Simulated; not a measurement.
# Hg2Ca6H4, r2SCAN: a self-consistent calculation at fixed positions

Program: an electronic-structure code (development build), plane waves with its own PAW datasets. The cell is a known structure type with other elements put in, then strained and with its atoms displaced. It was generated, and needn't be a real material.

## Input

Lengths are in Å, energies in eV and positions fractional. Keys for the starting density, mixing and convergence are left out.

```yaml
crystal:
  lattice:
    - [4.625148, 5.986291, -0.117186]
    - [4.540282, -5.920167, 0.126531]
    - [-0.005495, 0.111661, -5.242847]
  atoms:
    - { symbol: Hg, position: [0.673294, 0.311482, 0.763235] }
    - { symbol: Hg, position: [0.307607, 0.703504, 0.277143] }
    - { symbol: Ca, position: [0.104445, 0.89396, 0.727058] }
    - { symbol: Ca, position: [0.879195, 0.110502, 0.235559] }
    - { symbol: Ca, position: [0.589517, 0.801277, 0.747016] }
    - { symbol: Ca, position: [0.377572, 0.200787, 0.261614] }
    - { symbol: Ca, position: [0.819844, 0.601566, 0.261155] }
    - { symbol: Ca, position: [0.176205, 0.398575, 0.744134] }
    - { symbol: H, position: [0.151804, 0.147985, 0.012207] }
    - { symbol: H, position: [0.861793, 0.846665, 0.516759] }
    - { symbol: H, position: [0.846882, 0.84269, 0.972809] }
    - { symbol: H, position: [0.129594, 0.146552, 0.518284] }
kpoints:
  mp_grid: { grid: [3, 3, 4], shift: [0.0, 0.5, 0.5] }
magnetization:
  spin_polarized: false
scf:
  occupations: { method: methfessel_paxton, width: 0.1122 }
  lower_state_search: "off"
hamiltonian:
  pseudopotentials: { kind: paw }
  xc: r2scan
basis:
  ecutwfc: 500
```

## Result

- Free energy: -38655.2114 eV per cell, -3221.2676 eV per atom (its zero depends on the PAW datasets)
- Energy extrapolated to zero smearing: -38655.2098 eV per cell
- Valence electrons: 104
- k-points at the start of the run: 18
- Spin: not polarised

Electrons near each atom are the smooth valence density's integral over a sphere (radii in Å: Hg 1.40, Ca 1.40, H 0.66). The spheres may overlap, only waves up to 11 Å⁻¹ are summed, and the values aren't ionic charges.

| Atom | Electrons |
|---|---|
| Hg 1 | 18.55 |
| Hg 2 | 18.56 |
| Ca 3 | 8.45 |
| Ca 4 | 8.36 |
| Ca 5 | 8.34 |
| Ca 6 | 8.38 |
| Ca 7 | 8.35 |
| Ca 8 | 8.37 |
| H 9 | 0.69 |
| H 10 | 0.70 |
| H 11 | 0.68 |
| H 12 | 0.70 |

Long-wave Fourier components of the smooth valence density, as its integral over the cell times exp(-iG·r), in electrons:

| h k l | d, Å | Re | Im |
|---|---|---|---|
| 1 0 0 | 7.311 | -5.43 | -1.53 |
| 0 1 0 | 7.210 | -5.00 | 0.43 |
| 1 -1 0 | 5.949 | -9.95 | -1.94 |
| 0 0 1 | 5.239 | -3.46 | 0.48 |
| 1 1 0 | 4.582 | 20.9 | -0.40 |
| 1 0 1 | 4.307 | -15.5 | 2.90 |
| 0 1 -1 | 4.295 | -15.0 | -3.52 |
| 1 0 -1 | 4.212 | 15.3 | 6.60 |
| 0 1 1 | 4.185 | 15.5 | -5.63 |
| 1 -1 1 | 4.016 | 8.67 | 1.21 |
| 1 -1 -1 | 3.853 | -7.14 | -2.16 |
| 2 -1 0 | 3.659 | 24.0 | 1.71 |
| 2 0 0 | 3.656 | -22.8 | -1.70 |
| 1 -2 0 | 3.621 | 24.4 | 4.69 |

This state isn't known to be the ground state.
